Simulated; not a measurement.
# Ba2Ti2O6, r2SCAN +U: a self-consistent calculation at fixed positions

Program: an electronic-structure code (development build), plane waves with its own PAW datasets. The cell matches entry 9014074 of the Crystallography Open Database, at 1.014 times its volume per atom.

## Input

Lengths are in Å, energies in eV and positions fractional. Keys for the starting density, mixing and convergence are left out.

```yaml
crystal:
  lattice:
    - [8.04515624, 0.0, 0.0]
    - [0.01017624, 4.02256807, 0.0]
    - [0.01017624, 0.01015615, 4.02254798]
  atoms:
    - { symbol: Ba, position: [0.0, 0.0, 0.0] }
    - { symbol: Ba, position: [0.5, 0.0, 0.0] }
    - { symbol: Ti, position: [0.2435, 0.487, 0.487] }
    - { symbol: Ti, position: [0.7435, 0.487, 0.487] }
    - { symbol: O, position: [0.2546, 0.5092, 0.0189] }
    - { symbol: O, position: [0.7546, 0.5092, 0.0189] }
    - { symbol: O, position: [0.00945, 0.5092, 0.5092] }
    - { symbol: O, position: [0.50945, 0.5092, 0.5092] }
    - { symbol: O, position: [0.2546, 0.0189, 0.5092] }
    - { symbol: O, position: [0.7546, 0.0189, 0.5092] }
kpoints:
  mp_grid: { grid: [3, 5, 5], shift: [0.5, 0.5, 0.5] }
magnetization:
  spin_polarized: false
scf:
  occupations: { method: fermi_dirac }
hamiltonian:
  pseudopotentials: { kind: paw }
  xc: r2scan
  hubbard: { projectors: atomic, sites: [{ species: Ti, l: d, u_eff: 1.87 }] }
basis:
  ecutwfc: 500
```

## Result

- Free energy: -20363.4245 eV per cell, -2036.3425 eV per atom (its zero depends on the PAW datasets)
- Energy extrapolated to zero smearing: -20363.4245 eV per cell
- Valence electrons: 80
- k-points at the start of the run: 24
- Spin: not polarised

Electrons near each atom are the smooth valence density's integral over a sphere (radii in Å: Ba 1.40, Ti 1.40, O 0.95). The spheres may overlap, only waves up to 11 Å⁻¹ are summed, and the values aren't ionic charges.

| Atom | Electrons |
|---|---|
| Ba 1 | 7.43 |
| Ba 2 | 7.43 |
| Ti 3 | 11.77 |
| Ti 4 | 11.77 |
| O 5 | 5.75 |
| O 6 | 5.75 |
| O 7 | 5.75 |
| O 8 | 5.75 |
| O 9 | 5.75 |
| O 10 | 5.75 |

Eigenvalues of the Hubbard occupation matrices (for one spin):

- Ti 3 3d: 0.30 0.30 0.30 0.46 0.46
- Ti 4 3d: 0.30 0.30 0.30 0.46 0.46

Long-wave Fourier components of the smooth valence density, as its integral over the cell times exp(-iG·r), in electrons:

| h k l | d, Å | Re | Im |
|---|---|---|---|
| 2 0 0 | 4.023 | -17.0 | -1.48 |
| 0 0 1 | 4.023 | -17.0 | -1.48 |
| 0 1 0 | 4.023 | -17.0 | -1.48 |
| 0 1 1 | 2.848 | 11.1 | 4.40 |
| 2 0 1 | 2.848 | 11.1 | 4.40 |
| 2 1 0 | 2.848 | 11.1 | 4.40 |
| 2 0 -1 | 2.841 | 11.0 | 0.00 |
| 2 -1 0 | 2.841 | 11.0 | 0.00 |
| 0 1 -1 | 2.841 | 11.0 | 0.00 |
| 2 1 1 | 2.328 | 14.1 | -8.03 |
| 2 -1 -1 | 2.321 | 14.3 | 2.68 |
| 2 1 -1 | 2.321 | 14.3 | -2.68 |
| 2 -1 1 | 2.321 | 14.3 | -2.68 |
| 4 0 0 | 2.011 | 29.6 | -1.37 |

This state isn't known to be the ground state.
